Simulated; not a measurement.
# La2Mg4, RPBE: a self-consistent calculation at fixed positions

Program: an electronic-structure code (development build), plane waves with its own PAW datasets. The cell is a crystal's, with a point defect. It was generated, and needn't be a real material.

## Input

Lengths are in Å, energies in eV and positions fractional. Keys for the starting density, mixing and convergence are left out.

```yaml
crystal:
  lattice:
    - [0.000346, 4.397477, 4.377854]
    - [4.370356, 0.014964, 4.363235]
    - [4.37749, 4.389993, 0.00783]
  atoms:
    - { symbol: La, position: [0.643401, 0.616196, 0.647844] }
    - { symbol: Mg, position: [0.145431, 0.554711, 0.645045] }
    - { symbol: Mg, position: [0.631136, 0.636214, 0.142267] }
    - { symbol: Mg, position: [0.655368, 0.107715, 0.648022] }
    - { symbol: La, position: [0.056696, 0.949021, 0.004263] }
    - { symbol: Mg, position: [0.293846, 0.266308, 0.15512] }
kpoints:
  mp_grid: { grid: [4, 4, 4], shift: [0.0, 0.5, 0.5] }
magnetization:
  spin_polarized: false
scf:
  occupations: { method: fermi_dirac }
  lower_state_search: "off"
hamiltonian:
  pseudopotentials: { kind: paw }
  xc: rpbe
basis:
  ecutwfc: 420
```

## Result

- Free energy: -20224.8358 eV per cell, -3370.8060 eV per atom (its zero depends on the PAW datasets)
- Energy extrapolated to zero smearing: -20224.7362 eV per cell
- Valence electrons: 62
- k-points at the start of the run: 32
- Spin: not polarised

Electrons near each atom are the smooth valence density's integral over a sphere (radii in Å: La 1.40, Mg 1.40). The spheres may overlap, only waves up to 11 Å⁻¹ are summed, and the values aren't ionic charges.

| Atom | Electrons |
|---|---|
| La 1 | 8.40 |
| Mg 2 | 8.98 |
| Mg 3 | 8.96 |
| Mg 4 | 8.96 |
| La 5 | 8.22 |
| Mg 6 | 8.80 |

Long-wave Fourier components of the smooth valence density, as its integral over the cell times exp(-iG·r), in electrons:

| h k l | d, Å | Re | Im |
|---|---|---|---|
| 1 1 1 | 5.061 | -7.62 | -4.30 |
| 1 0 0 | 5.061 | -5.49 | 1.61 |
| 0 0 1 | 5.049 | 2.71 | 5.65 |
| 0 1 0 | 5.038 | -6.51 | 2.74 |
| 1 0 1 | 4.386 | -2.93 | -3.05 |
| 0 1 1 | 4.374 | 2.71 | 0.00 |
| 1 1 0 | 4.367 | -4.30 | 4.14 |
| 2 1 1 | 3.103 | 13.4 | -5.99 |
| 1 1 2 | 3.100 | 12.3 | 6.37 |
| 1 -1 0 | 3.094 | 8.65 | 1.71 |
| 1 0 -1 | 3.093 | 5.44 | -7.49 |
| 1 2 1 | 3.088 | 12.6 | 5.48 |
| 0 1 -1 | 3.087 | 5.33 | -0.57 |
| 2 1 2 | 2.648 | 12.9 | -14.6 |

This state isn't known to be the ground state.
